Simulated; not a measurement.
# Ir4As8, a composed functional: a self-consistent calculation at fixed positions

Program: an electronic-structure code (development build), plane waves with its own PAW datasets. The cell is strained, with displaced atoms. It was generated, and needn't be a real material.

## Input

Lengths are in Å, energies in eV and positions fractional. Keys for the starting density, mixing and convergence are left out.

```yaml
crystal:
  lattice:
    - [6.071572, 0.002069, 0.019297]
    - [0.002075, 6.108691, 0.001399]
    - [-2.414509, 0.000476, 5.66946]
  atoms:
    - { symbol: Ir, position: [0.284338, 0.011518, 0.285403] }
    - { symbol: Ir, position: [0.738464, 0.496019, 0.23131] }
    - { symbol: Ir, position: [0.702638, 0.994984, 0.715267] }
    - { symbol: Ir, position: [0.252347, 0.504935, 0.771926] }
    - { symbol: As, position: [0.321773, 0.367065, 0.169051] }
    - { symbol: As, position: [0.647983, 0.874508, 0.316032] }
    - { symbol: As, position: [0.690318, 0.635729, 0.857733] }
    - { symbol: As, position: [0.315937, 0.127594, 0.674363] }
    - { symbol: As, position: [0.166037, 0.627077, 0.362172] }
    - { symbol: As, position: [0.854918, 0.133837, 0.140652] }
    - { symbol: As, position: [0.842017, 0.371934, 0.637178] }
    - { symbol: As, position: [0.147871, 0.832339, 0.867936] }
kpoints:
  mp_grid: { grid: [3, 3, 3], shift: [0.0, 0.5, 0.5] }
magnetization:
  spin_polarized: false
scf:
  occupations: { method: fermi_dirac, width: 0.0581 }
  lower_state_search: "off"
hamiltonian:
  pseudopotentials: { kind: paw }
  xc:
    exchange: { pbe: { weight: 1.0, kappa: 0.67, mu: 0.1394 } }
    correlation: lda
basis:
  ecutwfc: 420
```

## Result

- Free energy: -86401.0009 eV per cell, -7200.0834 eV per atom (its zero depends on the PAW datasets)
- Energy extrapolated to zero smearing: -86400.9998 eV per cell
- Valence electrons: 188
- k-points at the start of the run: 14
- Spin: not polarised

Electrons near each atom are the smooth valence density's integral over a sphere (radii in Å: Ir 1.40, As 1.40). The spheres may overlap, only waves up to 11 Å⁻¹ are summed, and the values aren't ionic charges.

| Atom | Electrons |
|---|---|
| Ir 1 | 16.40 |
| Ir 2 | 16.31 |
| Ir 3 | 16.24 |
| Ir 4 | 16.41 |
| As 5 | 14.49 |
| As 6 | 14.49 |
| As 7 | 14.41 |
| As 8 | 14.40 |
| As 9 | 14.31 |
| As 10 | 14.28 |
| As 11 | 14.33 |
| As 12 | 14.37 |

Long-wave Fourier components of the smooth valence density, as its integral over the cell times exp(-iG·r), in electrons:

| h k l | d, Å | Re | Im |
|---|---|---|---|
| 0 1 0 | 6.109 | -2.14 | 1.10 |
| 0 0 1 | 5.677 | 0.77 | -2.07 |
| 1 0 0 | 5.594 | -2.59 | -1.88 |
| 1 0 -1 | 5.097 | 1.94 | -0.76 |
| 0 1 1 | 4.160 | -7.80 | 2.26 |
| 0 1 -1 | 4.158 | -2.07 | 4.44 |
| 1 1 0 | 4.127 | -9.19 | 0.08 |
| 1 -1 0 | 4.124 | -6.06 | 1.24 |
| 1 1 -1 | 3.914 | 25.4 | 3.37 |
| 1 -1 -1 | 3.913 | 22.4 | 2.45 |
| 1 0 1 | 3.381 | 2.58 | 5.03 |
| 1 0 -2 | 3.056 | -4.24 | 3.06 |
| 0 2 0 | 3.054 | 30.8 | -2.28 |
| 2 0 -1 | 3.017 | -5.51 | 2.00 |

This state isn't known to be the ground state.
